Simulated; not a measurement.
# CeFe2, r2SCAN: a self-consistent calculation at fixed positions

Program: an electronic-structure code (development build), plane waves with its own PAW datasets. The system is an isolated atom, molecule or cluster in a periodic box.

## Input

Lengths are in Å, energies in eV and positions fractional. Keys for the starting density, mixing and convergence are left out.

```yaml
crystal:
  lattice:
    - [13.635144, 0.0, 0.0]
    - [0.0, 13.635144, 0.0]
    - [0.0, 0.0, 13.635144]
  atoms:
    - { symbol: Ce, position: [0.5, 0.5, 0.5] }
    - { symbol: Fe, position: [0.338774695, 0.396594712, 0.609166752] }
    - { symbol: Fe, position: [0.338774695, 0.603405288, 0.609166752] }
kpoints:
  mp_grid: { grid: [1, 1, 1], shift: [0.0, 0.0, 0.0] }
magnetization:
  spin_polarized: false
scf:
  occupations: { method: fermi_dirac }
hamiltonian:
  pseudopotentials: { kind: paw }
  xc: r2scan
total_charge: 1
basis:
  ecutwfc: 500
```

## Result

- Free energy: -15542.8806 eV per cell, -5180.9602 eV per atom (its zero depends on the PAW datasets)
- Energy extrapolated to zero smearing: -15542.5753 eV per cell
- Valence electrons: 43
- k-points at the start of the run: 1 (the crystal's symmetry wasn't imposed)
- Spin: not polarised

Electrons near each atom are the smooth valence density's integral over a sphere (radii in Å: Ce 1.40, Fe 1.40). The spheres may overlap, only waves up to 11 Å⁻¹ are summed, and the values aren't ionic charges.

| Atom | Electrons |
|---|---|
| Ce 1 | 9.28 |
| Fe 2 | 14.96 |
| Fe 3 | 14.96 |

Long-wave Fourier components of the smooth valence density, as its integral over the cell times exp(-iG·r), in electrons:

| h k l | d, Å | Re | Im |
|---|---|---|---|
| 0 0 1 | 13.635 | -34.9 | 19.8 |
| 0 1 0 | 13.635 | -35.6 | 0.00 |
| 1 0 0 | 13.635 | -27.3 | -26.6 |
| 0 1 1 | 9.642 | 29.2 | -15.6 |
| 0 1 -1 | 9.642 | 29.2 | 15.6 |
| 1 0 1 | 9.642 | 39.3 | 9.86 |
| 1 0 -1 | 9.642 | 6.50 | 30.8 |
| 1 1 0 | 9.642 | 23.2 | 21.0 |
| 1 -1 0 | 9.642 | 23.2 | 21.0 |
| 1 1 1 | 7.872 | -32.6 | -7.76 |
| 1 1 -1 | 7.872 | -6.76 | -24.2 |
| 1 -1 1 | 7.872 | -32.6 | -7.76 |
| 1 -1 -1 | 7.872 | -6.76 | -24.2 |
| 0 0 2 | 6.818 | 15.4 | -29.1 |

This state isn't known to be the ground state.
